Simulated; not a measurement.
# Yb2, r2SCAN: a self-consistent calculation at fixed positions

Program: an electronic-structure code (development build), plane waves with its own PAW datasets. The cell is a known structure type with other elements put in, at an estimated volume. It was generated, and needn't be a real material.

## Input

Lengths are in Å, energies in eV and positions fractional. Keys for the starting density, mixing and convergence are left out.

```yaml
crystal:
  lattice:
    - [3.477087, 0.0, 0.0]
    - [-1.738543, 3.011246, 0.0]
    - [0.0, 0.0, 5.488078]
  atoms:
    - { symbol: Yb, position: [0.3333, 0.6667, 0.25] }
    - { symbol: Yb, position: [0.6666, 0.3333, 0.75] }
kpoints:
  mp_grid: { grid: [6, 6, 4], shift: [0.0, 0.0, 0.0] }
magnetization:
  spin_polarized: false
scf:
  occupations: { method: fermi_dirac, width: 0.0133 }
  lower_state_search: standard
hamiltonian:
  pseudopotentials: { kind: paw }
  xc: r2scan
basis:
  ecutwfc: 500
```

## Result

- Free energy: -27611.4611 eV per cell, -13805.7305 eV per atom (its zero depends on the PAW datasets)
- Energy extrapolated to zero smearing: -27611.4597 eV per cell
- Valence electrons: 48
- k-points at the start of the run: 39
- Spin: not polarised

Electrons near each atom are the smooth valence density's integral over a sphere (radii in Å: Yb 1.40). The spheres may overlap, only waves up to 11 Å⁻¹ are summed, and the values aren't ionic charges.

| Atom | Electrons |
|---|---|
| Yb 1 | 22.11 |
| Yb 2 | 22.11 |

Long-wave Fourier components of the smooth valence density, as its integral over the cell times exp(-iG·r), in electrons:

| h k l | d, Å | Re | Im |
|---|---|---|---|
| 0 1 0 | 3.011 | -16.4 | 0.00 |
| 1 0 0 | 3.011 | -16.4 | -0.01 |
| 1 -1 0 | 3.011 | -16.4 | -0.01 |
| 0 0 2 | 2.744 | -31.0 | 0.00 |
| 0 1 1 | 2.640 | 26.2 | 0.00 |
| 0 1 -1 | 2.640 | -26.2 | 0.00 |
| 1 0 1 | 2.640 | -26.2 | -0.01 |
| 1 0 -1 | 2.640 | 26.2 | 0.01 |
| 1 -1 1 | 2.640 | 26.2 | 0.01 |
| 1 -1 -1 | 2.640 | -26.2 | -0.01 |
| 0 1 2 | 2.028 | 12.2 | 0.00 |
| 0 1 -2 | 2.028 | 12.2 | 0.00 |
| 1 0 2 | 2.028 | 12.2 | 0.00 |
| 1 0 -2 | 2.028 | 12.2 | 0.00 |

This state isn't known to be the ground state.
